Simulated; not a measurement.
# BaCeO3, B3LYP: a self-consistent calculation at fixed positions

Program: an electronic-structure code (development build), plane waves with its own PAW datasets. The cell matches entry 1010406 of the Crystallography Open Database, at 0.983 times its volume per atom.

## Input

Lengths are in Å, energies in eV and positions fractional. Keys for the starting density, mixing and convergence are left out.

```yaml
crystal:
  lattice:
    - [4.35215918, 0.0, 0.0]
    - [0.0, 4.35215918, 0.0]
    - [0.0, 0.0, 4.35215918]
  atoms:
    - { symbol: Ba, position: [0.0, 0.0, 0.0] }
    - { symbol: Ce, position: [0.5, 0.5, 0.5], spin: 1.0 }
    - { symbol: O, position: [0.5, 0.5, 0.0] }
    - { symbol: O, position: [0.0, 0.5, 0.5] }
    - { symbol: O, position: [0.5, 0.0, 0.5] }
kpoints:
  mp_grid: { grid: [3, 3, 3], shift: [0, 0, 0] }
magnetization:
  spin_polarized: true
scf:
  occupations: { method: fermi_dirac }
hamiltonian:
  pseudopotentials: { kind: paw }
  xc: b3lyp
basis:
  ecutwfc: 420
```

## Result

The hybrid ran on the mesh above. Its free energy and density were then corrected to a 4×4×4 mesh, by adding the change that a BLYP run showed between the two meshes.

- Free energy: -14272.3109 eV per cell, -2854.4622 eV per atom (its zero depends on the PAW datasets)
- Valence electrons: 40
- k-points at the start of the run: 4
- Spin: collinear, with every site's spin moment under 0.01 μB

Electrons near each atom are the smooth valence density's integral over a sphere (radii in Å: Ba 1.40, Ce 1.40, O 0.95). The spheres may overlap, only waves up to 11 Å⁻¹ are summed, and the values aren't ionic charges.

| Atom | Electrons |
|---|---|
| Ba 1 | 7.31 |
| Ce 2 | 9.74 |
| O 3 | 5.75 |
| O 4 | 5.75 |
| O 5 | 5.75 |

Long-wave Fourier components of the smooth valence density, as its integral over the cell times exp(-iG·r), in electrons:

| h k l | d, Å | Re | Im |
|---|---|---|---|
| 0 0 1 | 4.352 | -7.02 | 0.00 |
| 0 1 0 | 4.352 | -7.02 | 0.00 |
| 1 0 0 | 4.352 | -7.02 | 0.00 |
| 0 1 1 | 3.077 | 3.63 | 0.00 |
| 0 1 -1 | 3.077 | 3.63 | 0.00 |
| 1 0 1 | 3.077 | 3.63 | 0.00 |
| 1 0 -1 | 3.077 | 3.63 | 0.00 |
| 1 1 0 | 3.077 | 3.63 | 0.00 |
| 1 -1 0 | 3.077 | 3.63 | 0.00 |
| 1 1 1 | 2.513 | 11.2 | 0.00 |
| 1 1 -1 | 2.513 | 11.2 | 0.00 |
| 1 -1 1 | 2.513 | 11.2 | 0.00 |
| 1 -1 -1 | 2.513 | 11.2 | 0.00 |
| 0 0 2 | 2.176 | 13.8 | 0.00 |

This state isn't known to be the ground state. A hybrid can settle in a wrong state on a partly filled d or f shell, so these values are doubtful.
